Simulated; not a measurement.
# Ag2S6K2, CAM-B3LYP: a self-consistent calculation at fixed positions

Program: an electronic-structure code (development build), plane waves with its own PAW datasets. The cell is a known structure type with other elements put in, at an estimated volume. It was generated, and needn't be a real material.

## Input

Lengths are in Å, energies in eV and positions fractional. Keys for the starting density, mixing and convergence are left out.

```yaml
crystal:
  lattice:
    - [3.649969, 0.0, 0.0]
    - [1.824984, -7.602056, 0.0]
    - [0.0, 0.0, -8.378654]
  atoms:
    - { symbol: Ag, position: [0.998, 0.004, 0.75] }
    - { symbol: Ag, position: [0.002, 0.996, 0.25] }
    - { symbol: S, position: [0.893, 0.214, 0.015] }
    - { symbol: S, position: [0.107, 0.786, 0.515] }
    - { symbol: S, position: [0.675, 0.65, 0.836] }
    - { symbol: S, position: [0.325, 0.35, 0.336] }
    - { symbol: K, position: [0.2621, 0.4758, 0.012] }
    - { symbol: K, position: [0.7379, 0.5242, 0.512] }
    - { symbol: S, position: [0.668, 0.664, 0.186] }
    - { symbol: S, position: [0.332, 0.336, 0.686] }
kpoints:
  mp_grid: { grid: [3, 2, 1], shift: [0, 0, 0] }
magnetization:
  spin_polarized: false
scf:
  occupations: { method: methfessel_paxton, width: 0.0109 }
hamiltonian:
  pseudopotentials: { kind: paw }
  xc: cam_b3lyp
basis:
  ecutwfc: 420
```

## Result

The hybrid ran on the mesh above. Its free energy and density were then corrected to a 5×3×2 mesh, by adding the change that a BLYP run showed between the two meshes.

- Free energy: -23738.2058 eV per cell, -2373.8206 eV per atom (its zero depends on the PAW datasets)
- Valence electrons: 92
- k-points at the start of the run: 4
- Spin: not polarised

Electrons near each atom are the smooth valence density's integral over a sphere (radii in Å: Ag 1.40, S 1.32, K 1.40). The spheres may overlap, only waves up to 11 Å⁻¹ are summed, and the values aren't ionic charges.

| Atom | Electrons |
|---|---|
| Ag 1 | 17.78 |
| Ag 2 | 17.78 |
| S 3 | 5.07 |
| S 4 | 5.07 |
| S 5 | 4.97 |
| S 6 | 4.97 |
| K 7 | 8.17 |
| K 8 | 8.17 |
| S 9 | 4.97 |
| S 10 | 4.97 |

Long-wave Fourier components of the smooth valence density, as its integral over the cell times exp(-iG·r), in electrons:

| h k l | d, Å | Re | Im |
|---|---|---|---|
| 0 1 0 | 7.602 | 10.2 | 0.00 |
| 0 1 1 | 5.630 | 0.69 | -4.30 |
| 0 1 -1 | 5.630 | -0.69 | -4.30 |
| 0 0 2 | 4.189 | -19.0 | -2.15 |
| 0 2 0 | 3.801 | 28.7 | 0.00 |
| 0 1 2 | 3.669 | -34.2 | 0.44 |
| 0 1 -2 | 3.669 | -34.2 | -0.44 |
| 1 0 0 | 3.549 | 26.2 | 0.00 |
| 1 1 0 | 3.549 | 26.2 | 0.00 |
| 0 2 1 | 3.462 | 1.42 | -4.69 |
| 0 2 -1 | 3.462 | -1.42 | -4.69 |
| 1 0 1 | 3.268 | -0.58 | -2.40 |
| 1 0 -1 | 3.268 | 0.58 | -2.40 |
| 1 1 1 | 3.268 | 0.58 | 2.40 |

This state isn't known to be the ground state.
